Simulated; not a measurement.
# Ge3C2K2, r2SCAN: a self-consistent calculation at fixed positions

Program: an electronic-structure code (development build), plane waves with its own PAW datasets. The cell is a known structure type with other elements put in, at an estimated volume. It was generated, and needn't be a real material.

## Input

Lengths are in Å, energies in eV and positions fractional. Keys for the starting density, mixing and convergence are left out.

```yaml
crystal:
  lattice:
    - [3.966202, 0.0, 0.0]
    - [1.983101, -8.016854, 0.0]
    - [0.0, 0.0, -4.229451]
  atoms:
    - { symbol: Ge, position: [0.0, 0.0, 0.0] }
    - { symbol: C, position: [0.1048, 0.7904, 0.0] }
    - { symbol: C, position: [0.8952, 0.2096, 0.0] }
    - { symbol: Ge, position: [0.2175, 0.565, 0.0] }
    - { symbol: Ge, position: [0.7825, 0.435, 0.0] }
    - { symbol: K, position: [0.36452, 0.27096, 0.5] }
    - { symbol: K, position: [0.63548, 0.72904, 0.5] }
kpoints:
  mp_grid: { grid: [5, 3, 4], shift: [0.5, 0.5, 0.0] }
magnetization:
  spin_polarized: false
scf:
  occupations: { method: gaussian, width: 0.0905 }
  lower_state_search: "off"
hamiltonian:
  pseudopotentials: { kind: paw }
  xc: r2scan
basis:
  ecutwfc: 500
```

## Result

- Free energy: -16491.1747 eV per cell, -2355.8821 eV per atom (its zero depends on the PAW datasets)
- Energy extrapolated to zero smearing: -16491.1717 eV per cell
- Valence electrons: 68
- k-points at the start of the run: 24
- Spin: not polarised

Electrons near each atom are the smooth valence density's integral over a sphere (radii in Å: Ge 1.40, C 1.06, K 1.40). The spheres may overlap, only waves up to 11 Å⁻¹ are summed, and the values aren't ionic charges.

| Atom | Electrons |
|---|---|
| Ge 1 | 13.99 |
| C 2 | 4.07 |
| C 3 | 4.07 |
| Ge 4 | 13.70 |
| Ge 5 | 13.70 |
| K 6 | 7.98 |
| K 7 | 7.98 |

Long-wave Fourier components of the smooth valence density, as its integral over the cell times exp(-iG·r), in electrons:

| h k l | d, Å | Re | Im |
|---|---|---|---|
| 0 1 0 | 8.017 | -11.2 | 0.00 |
| 0 0 1 | 4.229 | 27.4 | 0.00 |
| 0 2 0 | 4.008 | 8.58 | 0.00 |
| 1 0 0 | 3.850 | 12.1 | 0.00 |
| 1 1 0 | 3.850 | 12.1 | 0.00 |
| 0 1 1 | 3.741 | -5.90 | 0.00 |
| 0 1 -1 | 3.741 | -5.90 | 0.00 |
| 1 2 0 | 3.185 | 5.33 | 0.00 |
| 1 -1 0 | 3.185 | 5.32 | 0.00 |
| 0 2 1 | 2.909 | 27.8 | 0.00 |
| 0 2 -1 | 2.909 | 27.8 | 0.00 |
| 1 0 1 | 2.847 | 23.0 | 0.00 |
| 1 0 -1 | 2.847 | 23.0 | 0.00 |
| 1 1 1 | 2.847 | 23.0 | 0.00 |

This state isn't known to be the ground state.
